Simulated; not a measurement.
# Sb4Zr4Rh4, PBE: a self-consistent calculation at fixed positions

Program: an electronic-structure code (development build), plane waves with its own PAW datasets. The cell is a known structure type with other elements put in, then strained and with its atoms displaced. It was generated, and needn't be a real material.

## Input

Lengths are in Å, energies in eV and positions fractional. Keys for the starting density, mixing and convergence are left out.

```yaml
crystal:
  lattice:
    - [6.85085, -0.038906, 0.055671]
    - [-0.024489, 4.347058, 0.118987]
    - [0.064299, 0.218332, 7.817867]
  atoms:
    - { symbol: Sb, position: [0.234153, 0.258704, 0.124123] }
    - { symbol: Sb, position: [0.257493, 0.778228, 0.579592] }
    - { symbol: Sb, position: [0.779022, 0.197923, 0.390046] }
    - { symbol: Sb, position: [0.738259, 0.689664, 0.885417] }
    - { symbol: Zr, position: [0.524056, 0.225535, 0.686839] }
    - { symbol: Zr, position: [0.952312, 0.698038, 0.212171] }
    - { symbol: Zr, position: [0.004664, 0.26845, 0.807498] }
    - { symbol: Zr, position: [0.470753, 0.775655, 0.280367] }
    - { symbol: Rh, position: [0.682459, 0.28631, 0.062433] }
    - { symbol: Rh, position: [0.860301, 0.717631, 0.592669] }
    - { symbol: Rh, position: [0.182193, 0.249373, 0.436341] }
    - { symbol: Rh, position: [0.364022, 0.756338, 0.944853] }
kpoints:
  mp_grid: { grid: [3, 4, 3], shift: [0.0, 0.0, 0.0] }
magnetization:
  spin_polarized: false
scf:
  occupations: { method: fermi_dirac }
  lower_state_search: "off"
hamiltonian:
  pseudopotentials: { kind: paw }
  xc: pbe
basis:
  ecutwfc: 420
```

## Result

- Free energy: -68290.3990 eV per cell, -5690.8666 eV per atom (its zero depends on the PAW datasets)
- Energy extrapolated to zero smearing: -68290.2832 eV per cell
- Valence electrons: 176
- k-points at the start of the run: 19
- Spin: not polarised

Electrons near each atom are the smooth valence density's integral over a sphere (radii in Å: Sb 1.40, Zr 1.40, Rh 1.40). The spheres may overlap, only waves up to 11 Å⁻¹ are summed, and the values aren't ionic charges.

| Atom | Electrons |
|---|---|
| Sb 1 | 13.46 |
| Sb 2 | 13.54 |
| Sb 3 | 13.45 |
| Sb 4 | 13.85 |
| Zr 5 | 9.98 |
| Zr 6 | 10.10 |
| Zr 7 | 10.01 |
| Zr 8 | 10.06 |
| Rh 9 | 16.63 |
| Rh 10 | 16.50 |
| Rh 11 | 16.64 |
| Rh 12 | 16.30 |

Long-wave Fourier components of the smooth valence density, as the integral over the cell of the density times exp(-iG·r), in electrons:

| h k l | d, Å | Re | Im |
|---|---|---|---|
| 0 0 1 | 7.808 | -0.66 | -1.93 |
| 1 0 0 | 6.850 | 1.68 | 2.48 |
| 1 0 1 | 5.193 | -23.7 | 6.30 |
| 1 0 -1 | 5.107 | -12.4 | 7.82 |
| 0 1 0 | 4.342 | -5.43 | -0.68 |
| 0 0 2 | 3.904 | 17.4 | -3.10 |
| 0 1 1 | 3.887 | -27.6 | -1.40 |
| 0 1 -1 | 3.708 | 8.92 | 2.93 |
| 1 -1 0 | 3.687 | -5.26 | -2.40 |
| 1 1 0 | 3.647 | -5.55 | -12.6 |
| 2 0 0 | 3.425 | -32.7 | 10.6 |
| 1 0 2 | 3.417 | -8.51 | -7.43 |
| 1 -1 -1 | 3.384 | -11.2 | 1.48 |
| 1 1 1 | 3.377 | 8.56 | -11.5 |

This state isn't known to be the ground state.
